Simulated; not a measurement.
# O6IrNa2H6, r2SCAN: a self-consistent calculation at fixed positions

Program: an electronic-structure code (development build), plane waves with its own PAW datasets. The cell is a known structure type with other elements put in, then strained and with its atoms displaced. It was generated, and needn't be a real material.

## Input

Lengths are in Å, energies in eV and positions fractional. Keys for the starting density, mixing and convergence are left out.

```yaml
crystal:
  lattice:
    - [2.929336, 5.084834, 0.004412]
    - [-2.913806, 5.075868, -0.001373]
    - [0.004717, 0.00143, 4.763968]
  atoms:
    - { symbol: O, position: [0.303774, 0.72126, 0.250764] }
    - { symbol: O, position: [0.976126, 0.302966, 0.242808] }
    - { symbol: O, position: [0.714837, 0.986414, 0.267391] }
    - { symbol: O, position: [0.709043, 0.275837, 0.737592] }
    - { symbol: O, position: [0.02046, 0.704557, 0.747946] }
    - { symbol: O, position: [0.283217, 0.018682, 0.747278] }
    - { symbol: Ir, position: [0.998789, 0.016512, 0.026631] }
    - { symbol: Na, position: [0.341365, 0.332185, 0.002356] }
    - { symbol: Na, position: [0.666744, 0.662242, 0.995239] }
    - { symbol: H, position: [0.347016, 0.808096, 0.399607] }
    - { symbol: H, position: [0.84464, 0.35671, 0.407053] }
    - { symbol: H, position: [0.802256, 0.854215, 0.400902] }
    - { symbol: H, position: [0.655657, 0.190404, 0.59607] }
    - { symbol: H, position: [0.140417, 0.664775, 0.590759] }
    - { symbol: H, position: [0.2014, 0.149603, 0.58972] }
kpoints:
  mp_grid: { grid: [4, 4, 4], shift: [0.0, 0.0, 0.5] }
magnetization:
  spin_polarized: false
scf:
  occupations: { method: fermi_dirac }
  lower_state_search: "off"
hamiltonian:
  pseudopotentials: { kind: paw }
  xc: r2scan
basis:
  ecutwfc: 500
```

## Result

- Free energy: -18434.2424 eV per cell, -1228.9495 eV per atom (its zero depends on the PAW datasets)
- Energy extrapolated to zero smearing: -18434.1409 eV per cell
- Valence electrons: 77
- k-points at the start of the run: 32
- Spin: not polarised

Electrons near each atom are the smooth valence density's integral over a sphere (radii in Å: O 0.95, Ir 1.40, Na 1.40, H 0.66). The spheres may overlap, only waves up to 11 Å⁻¹ are summed, and the values aren't ionic charges.

| Atom | Electrons |
|---|---|
| O 1 | 5.85 |
| O 2 | 5.86 |
| O 3 | 5.87 |
| O 4 | 5.83 |
| O 5 | 5.82 |
| O 6 | 5.79 |
| Ir 7 | 16.04 |
| Na 8 | 8.37 |
| Na 9 | 8.39 |
| H 10 | 1.03 |
| H 11 | 0.91 |
| H 12 | 1.16 |
| H 13 | 1.02 |
| H 14 | 1.05 |
| H 15 | 0.96 |

Long-wave Fourier components of the smooth valence density, as its integral over the cell times exp(-iG·r), in electrons:

| h k l | d, Å | Re | Im |
|---|---|---|---|
| 1 1 0 | 5.080 | 12.4 | -1.45 |
| 1 0 0 | 5.072 | 11.3 | 0.58 |
| 0 1 0 | 5.059 | 11.9 | -1.56 |
| 0 0 1 | 4.764 | 24.1 | -2.00 |
| 1 1 1 | 3.476 | 1.51 | -3.59 |
| 1 0 1 | 3.476 | 5.42 | -1.87 |
| 1 1 -1 | 3.474 | 5.70 | 0.09 |
| 0 1 -1 | 3.471 | 1.14 | 0.37 |
| 1 0 -1 | 3.469 | 1.64 | 0.89 |
| 0 1 1 | 3.466 | 4.10 | -2.82 |
| 2 1 0 | 2.934 | 10.0 | -0.89 |
| 1 2 0 | 2.926 | 9.65 | -1.26 |
| 1 -1 0 | 2.922 | 8.85 | 0.65 |
| 2 2 0 | 2.540 | -6.32 | -1.61 |

This state isn't known to be the ground state.
